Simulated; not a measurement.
# PbGeS4Li2, r2SCAN with spin-orbit coupling: a self-consistent calculation at fixed positions

Program: an electronic-structure code (development build), plane waves with its own PAW datasets. The cell is strained, with displaced atoms. It was generated, and needn't be a real material.

## Input

Lengths are in Å, energies in eV and positions fractional. Keys for the starting density, mixing and convergence are left out.

```yaml
crystal:
  lattice:
    - [-3.271112, 3.158456, 3.78407]
    - [3.383483, -3.178087, 3.895014]
    - [3.450693, 3.357667, -3.800569]
  atoms:
    - { symbol: Pb, position: [0.992076, 0.9826, 0.980261] }
    - { symbol: Ge, position: [0.500844, 0.473853, 0.017238] }
    - { symbol: S, position: [0.480048, 0.450893, 0.60259] }
    - { symbol: S, position: [0.529268, 0.148134, 0.002536] }
    - { symbol: S, position: [0.872947, 0.875972, 0.428678] }
    - { symbol: S, position: [0.123518, 0.522647, 0.991617] }
    - { symbol: Li, position: [0.745122, 0.256714, 0.490471] }
    - { symbol: Li, position: [0.2214, 0.733725, 0.483314] }
kpoints:
  mp_grid: { grid: [4, 4, 4], shift: [0.0, 0.0, 0.5] }
magnetization:
  noncollinear: true
  spin_orbit: true
scf:
  occupations: { method: fermi_dirac }
hamiltonian:
  pseudopotentials: { kind: paw_fr }
  xc: r2scan
basis:
  ecutwfc: 500
```

## Result

- Free energy: -20226.2661 eV per cell, -2528.2833 eV per atom (its zero depends on the PAW datasets)
- Energy extrapolated to zero smearing: -20226.2661 eV per cell
- Valence electrons: 58
- k-points at the start of the run: 32
- Spin: spinor wavefunctions, with every site's spin moment under 0.01 μB

Electrons near each atom are the smooth valence density's integral over a sphere (radii in Å: Pb 1.40, Ge 1.40, S 1.32, Li 1.40). The spheres may overlap, only waves up to 11 Å⁻¹ are summed, and the values aren't ionic charges.

| Atom | Electrons |
|---|---|
| Pb 1 | 11.78 |
| Ge 2 | 13.33 |
| S 3 | 5.28 |
| S 4 | 5.60 |
| S 5 | 5.29 |
| S 6 | 5.35 |
| Li 7 | 2.85 |
| Li 8 | 2.70 |

Long-wave Fourier components of the smooth valence density, as its integral over the cell times exp(-iG·r), in electrons:

| h k l | d, Å | Re | Im |
|---|---|---|---|
| 0 1 0 | 5.175 | -4.28 | -2.00 |
| 1 0 -1 | 5.029 | -3.68 | -3.00 |
| 0 1 -1 | 4.980 | -3.82 | -3.77 |
| 1 0 0 | 4.949 | -3.33 | 0.96 |
| 0 0 1 | 4.842 | 18.7 | 0.57 |
| 1 -1 0 | 4.588 | 19.0 | -3.96 |
| 1 1 -1 | 3.838 | 8.27 | 2.66 |
| 1 -1 -1 | 3.412 | 11.6 | -2.46 |
| 1 -1 1 | 3.255 | 11.9 | -1.08 |
| 1 1 0 | 3.031 | 20.2 | 11.7 |
| 1 1 -2 | 2.985 | 19.0 | 11.6 |
| 0 2 -1 | 2.979 | 19.4 | -3.61 |
| 2 0 -1 | 2.910 | 19.9 | -6.39 |
| 0 1 1 | 2.891 | -1.54 | -3.96 |

This state isn't known to be the ground state.
